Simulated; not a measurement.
# Ba2Fe4S6, revPBE: a self-consistent calculation at fixed positions

Program: an electronic-structure code (development build), plane waves with its own PAW datasets. The cell is a slab in vacuum. It was generated, and needn't be a real material.

## Input

Lengths are in Å, energies in eV and positions fractional. Keys for the starting density, mixing and convergence are left out.

```yaml
crystal:
  lattice:
    - [8.719641, 0.0, 0.0]
    - [-1.258718, -6.918684, 0.0]
    - [0.0, 0.0, 11.220039]
  atoms:
    - { symbol: Ba, position: [0.427351, 0.220958, 0.266496] }
    - { symbol: Ba, position: [0.032041, 0.581133, 0.309512] }
    - { symbol: Fe, position: [0.610502, 0.800766, 0.228596] }
    - { symbol: Fe, position: [0.013116, 0.143437, 0.154086] }
    - { symbol: Fe, position: [0.833484, 0.072485, 0.349436] }
    - { symbol: Fe, position: [0.828302, 0.812446, 0.052835] }
    - { symbol: S, position: [0.332055, 0.797822, 0.222246] }
    - { symbol: S, position: [0.07639, 0.084266, 0.354157] }
    - { symbol: S, position: [0.687706, 0.564088, 0.114493] }
    - { symbol: S, position: [0.110374, 0.380162, 0.048271] }
    - { symbol: S, position: [0.091501, 0.897073, 0.054203] }
    - { symbol: S, position: [0.727764, 0.066773, 0.148576] }
kpoints:
  mp_grid: { grid: [2, 3, 1], shift: [0.5, 0.0, 0.0] }
magnetization:
  spin_polarized: false
scf:
  occupations: { method: fermi_dirac }
  lower_state_search: "off"
hamiltonian:
  pseudopotentials: { kind: paw }
  xc: revpbe
basis:
  ecutwfc: 420
```

## Result

- Free energy: -35277.7277 eV per cell, -2939.8106 eV per atom (its zero depends on the PAW datasets)
- Energy extrapolated to zero smearing: -35277.3861 eV per cell
- Valence electrons: 120
- k-points at the start of the run: 3
- Spin: not polarised

Electrons near each atom are the smooth valence density's integral over a sphere (radii in Å: Ba 1.40, Fe 1.40, S 1.32). The spheres may overlap, only waves up to 11 Å⁻¹ are summed, and the values aren't ionic charges.

| Atom | Electrons |
|---|---|
| Ba 1 | 7.33 |
| Ba 2 | 7.32 |
| Fe 3 | 15.63 |
| Fe 4 | 15.90 |
| Fe 5 | 15.53 |
| Fe 6 | 15.77 |
| S 7 | 5.24 |
| S 8 | 5.42 |
| S 9 | 5.42 |
| S 10 | 5.23 |
| S 11 | 5.22 |
| S 12 | 5.42 |

Long-wave Fourier components of the smooth valence density, as its integral over the cell times exp(-iG·r), in electrons:

| h k l | d, Å | Re | Im |
|---|---|---|---|
| 0 0 1 | 11.220 | 28.6 | -85.2 |
| 1 0 0 | 8.579 | 27.2 | 26.3 |
| 0 1 0 | 6.919 | 34.0 | 7.81 |
| 1 0 1 | 6.815 | 27.0 | -3.54 |
| 1 0 -1 | 6.815 | -7.42 | 18.9 |
| 1 -1 0 | 5.929 | 27.7 | 30.5 |
| 0 1 1 | 5.889 | 4.58 | -12.1 |
| 0 1 -1 | 5.889 | 0.10 | 38.8 |
| 0 0 2 | 5.610 | -23.3 | -18.3 |
| 1 -1 1 | 5.242 | 45.7 | -14.4 |
| 1 -1 -1 | 5.242 | -7.29 | 13.6 |
| 1 1 0 | 4.968 | -3.12 | 0.99 |
| 1 0 2 | 4.695 | 20.1 | -1.57 |
| 1 0 -2 | 4.695 | 11.2 | 2.49 |

This state isn't known to be the ground state.
